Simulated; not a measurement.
# La4Mn4, r2SCAN: a self-consistent calculation at fixed positions

Program: an electronic-structure code (development build), plane waves with its own PAW datasets. The cell is disordered. It was generated, and needn't be a real material.

## Input

Lengths are in Å, energies in eV and positions fractional. Keys for the starting density, mixing and convergence are left out.

```yaml
crystal:
  lattice:
    - [5.822262, -0.642658, -0.937304]
    - [0.017502, 5.817076, 0.628051]
    - [-0.790566, -0.980788, 5.763974]
  atoms:
    - { symbol: La, position: [0.312635, 0.579569, 0.64723] }
    - { symbol: La, position: [0.118393, 0.859531, 0.034957] }
    - { symbol: La, position: [0.387716, 0.389113, 0.153929] }
    - { symbol: La, position: [0.610244, 0.028168, 0.515245] }
    - { symbol: Mn, position: [0.926007, 0.394336, 0.830213] }
    - { symbol: Mn, position: [0.15218, 0.087362, 0.620015] }
    - { symbol: Mn, position: [0.873007, 0.694673, 0.367816] }
    - { symbol: Mn, position: [0.847097, 0.249718, 0.198495] }
kpoints:
  mp_grid: { grid: [3, 3, 3], shift: [0.5, 0.5, 0.0] }
magnetization:
  spin_polarized: false
scf:
  occupations: { method: gaussian, width: 0.0559 }
  lower_state_search: "off"
hamiltonian:
  pseudopotentials: { kind: paw }
  xc: r2scan
basis:
  ecutwfc: 500
```

## Result

- Free energy: -40664.7899 eV per cell, -5083.0987 eV per atom (its zero depends on the PAW datasets)
- Energy extrapolated to zero smearing: -40664.7763 eV per cell
- Valence electrons: 104
- k-points at the start of the run: 14
- Spin: not polarised

Electrons near each atom are the smooth valence density's integral over a sphere (radii in Å: La 1.40, Mn 1.40). The spheres may overlap, only waves up to 11 Å⁻¹ are summed, and the values aren't ionic charges.

| Atom | Electrons |
|---|---|
| La 1 | 8.44 |
| La 2 | 8.40 |
| La 3 | 8.45 |
| La 4 | 8.41 |
| Mn 5 | 14.39 |
| Mn 6 | 14.35 |
| Mn 7 | 14.28 |
| Mn 8 | 14.28 |

Long-wave Fourier components of the smooth valence density, as its integral over the cell times exp(-iG·r), in electrons:

| h k l | d, Å | Re | Im |
|---|---|---|---|
| 0 1 0 | 5.780 | -3.89 | -12.7 |
| 0 0 1 | 5.657 | -8.50 | -2.86 |
| 1 0 0 | 5.656 | 27.5 | 2.76 |
| 1 0 -1 | 4.707 | -13.5 | -2.38 |
| 1 -1 0 | 4.368 | -5.81 | -3.33 |
| 0 1 -1 | 4.256 | -14.7 | -10.1 |
| 0 1 1 | 3.859 | -7.18 | -7.75 |
| 1 1 0 | 3.780 | 1.75 | -10.1 |
| 1 -1 -1 | 3.720 | -5.97 | 5.29 |
| 1 1 -1 | 3.583 | -2.12 | -0.28 |
| 1 0 1 | 3.538 | 20.3 | 2.91 |
| 1 -1 1 | 3.244 | -17.0 | 1.55 |
| 0 2 0 | 2.890 | -5.53 | -2.87 |
| 1 0 -2 | 2.869 | 11.6 | -17.1 |

This state isn't known to be the ground state.
